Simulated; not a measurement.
# CNb, r2SCAN: a self-consistent calculation at fixed positions

Program: an electronic-structure code (development build), plane waves with its own PAW datasets. The cell is a known structure type with other elements put in, at an estimated volume. It was generated, and needn't be a real material.

## Input

Lengths are in Å, energies in eV and positions fractional. Keys for the starting density, mixing and convergence are left out.

```yaml
crystal:
  lattice:
    - [0.0, 2.16865023, 2.16865023]
    - [2.16865023, 0.0, 2.16865023]
    - [2.16865023, 2.16865023, 0.0]
  atoms:
    - { symbol: C, position: [0.0, 0.0, 0.0] }
    - { symbol: Nb, position: [0.5, 0.5, 0.5] }
kpoints:
  mp_grid: { grid: [7, 7, 7], shift: [0.0, 0.0, 0.0] }
magnetization:
  spin_polarized: false
scf:
  occupations: { method: fermi_dirac }
  lower_state_search: "off"
hamiltonian:
  pseudopotentials: { kind: paw }
  xc: r2scan
basis:
  ecutwfc: 500
```

## Result

- Free energy: -4816.3563 eV per cell, -2408.1781 eV per atom (its zero depends on the PAW datasets)
- Energy extrapolated to zero smearing: -4816.3463 eV per cell
- Valence electrons: 17
- k-points at the start of the run: 20
- Spin: not polarised

Electrons near each atom are the smooth valence density's integral over a sphere (radii in Å: C 1.06, Nb 1.40). The spheres may overlap, only waves up to 11 Å⁻¹ are summed, and the values aren't ionic charges.

| Atom | Electrons |
|---|---|
| C 1 | 4.23 |
| Nb 2 | 12.01 |

Long-wave Fourier components of the smooth valence density, as its integral over the cell times exp(-iG·r), in electrons:

| h k l | d, Å | Re | Im |
|---|---|---|---|
| 0 0 1 | 2.504 | -3.44 | 0.00 |
| 0 1 0 | 2.504 | -3.44 | 0.00 |
| 1 0 0 | 2.504 | -3.44 | 0.00 |
| 1 1 1 | 2.504 | -3.44 | 0.00 |
| 0 1 1 | 2.169 | 5.82 | 0.00 |
| 1 0 1 | 2.169 | 5.82 | 0.00 |
| 1 1 0 | 2.169 | 5.82 | 0.00 |
| 1 2 1 | 1.534 | 2.41 | 0.00 |
| 2 1 1 | 1.534 | 2.41 | 0.00 |
| 0 1 -1 | 1.534 | 2.41 | 0.00 |
| 1 0 -1 | 1.534 | 2.41 | 0.00 |
| 1 1 2 | 1.534 | 2.41 | 0.00 |
| 1 -1 0 | 1.534 | 2.41 | 0.00 |
| 0 1 2 | 1.308 | -0.85 | 0.00 |

This state isn't known to be the ground state.
